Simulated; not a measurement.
# Be6S8Sn, PBE: a self-consistent calculation at fixed positions

Program: an electronic-structure code (development build), plane waves with its own PAW datasets. The cell is a slab in vacuum. It was generated, and needn't be a real material.

## Input

Lengths are in Å, energies in eV and positions fractional. Keys for the starting density, mixing and convergence are left out.

```yaml
crystal:
  lattice:
    - [6.091409, 0.0, 0.0]
    - [0.053126, -6.023103, 0.0]
    - [0.0, 0.0, 14.165944]
  atoms:
    - { symbol: Be, position: [0.198825, 0.404812, 0.216952] }
    - { symbol: Be, position: [0.421575, 0.576706, 0.063812] }
    - { symbol: Be, position: [0.587679, 0.223706, 0.139704] }
    - { symbol: Be, position: [0.797622, 0.608284, 0.154831] }
    - { symbol: Be, position: [0.577783, 0.448146, 0.288394] }
    - { symbol: Be, position: [0.460257, 0.772407, 0.209287] }
    - { symbol: S, position: [0.752168, 0.356233, 0.035227] }
    - { symbol: S, position: [0.411574, 0.131993, 0.275029] }
    - { symbol: S, position: [0.110923, 0.74086, 0.122285] }
    - { symbol: S, position: [0.268002, 0.615936, 0.330473] }
    - { symbol: S, position: [0.646226, 0.854148, 0.066227] }
    - { symbol: S, position: [0.864152, 0.257573, 0.234263] }
    - { symbol: Sn, position: [0.004474, 0.042765, 0.389283] }
    - { symbol: S, position: [0.2567, 0.222653, 0.063359] }
    - { symbol: S, position: [0.761109, 0.754491, 0.291169] }
kpoints:
  mp_grid: { grid: [3, 3, 1], shift: [0.0, 0.0, 0.0] }
magnetization:
  spin_polarized: false
scf:
  occupations: { method: fermi_dirac }
  lower_state_search: "off"
hamiltonian:
  pseudopotentials: { kind: paw }
  xc: pbe
basis:
  ecutwfc: 420
```

## Result

- Free energy: -13799.3677 eV per cell, -919.9578 eV per atom (its zero depends on the PAW datasets)
- Energy extrapolated to zero smearing: -13799.2530 eV per cell
- Valence electrons: 74
- k-points at the start of the run: 5
- Spin: not polarised

Electrons near each atom are the smooth valence density's integral over a sphere (radii in Å: Be 1.31, S 1.32, Sn 1.40). The spheres may overlap, only waves up to 11 Å⁻¹ are summed, and the values aren't ionic charges.

| Atom | Electrons |
|---|---|
| Be 1 | 2.05 |
| Be 2 | 1.80 |
| Be 3 | 2.37 |
| Be 4 | 2.34 |
| Be 5 | 2.16 |
| Be 6 | 1.99 |
| S 7 | 5.27 |
| S 8 | 5.39 |
| S 9 | 5.26 |
| S 10 | 5.36 |
| S 11 | 5.28 |
| S 12 | 5.44 |
| Sn 13 | 11.96 |
| S 14 | 5.10 |
| S 15 | 5.46 |

Long-wave Fourier components of the smooth valence density, as its integral over the cell times exp(-iG·r), in electrons:

| h k l | d, Å | Re | Im |
|---|---|---|---|
| 0 0 1 | 14.166 | 9.95 | -49.9 |
| 0 0 2 | 7.083 | -7.13 | 0.09 |
| 1 0 0 | 6.091 | 7.11 | 1.89 |
| 0 1 0 | 6.023 | 6.94 | -3.00 |
| 1 0 1 | 5.596 | -8.93 | -0.94 |
| 1 0 -1 | 5.596 | -9.54 | 8.41 |
| 0 1 1 | 5.543 | -8.73 | -5.43 |
| 0 1 -1 | 5.543 | -7.81 | 3.38 |
| 0 0 3 | 4.722 | 14.5 | -11.2 |
| 1 0 2 | 4.618 | 3.80 | 8.84 |
| 1 0 -2 | 4.618 | -0.37 | -8.08 |
| 0 1 2 | 4.588 | 3.05 | 6.49 |
| 0 1 -2 | 4.588 | 0.88 | -10.2 |
| 1 1 0 | 4.302 | 6.00 | -1.56 |

This state isn't known to be the ground state.
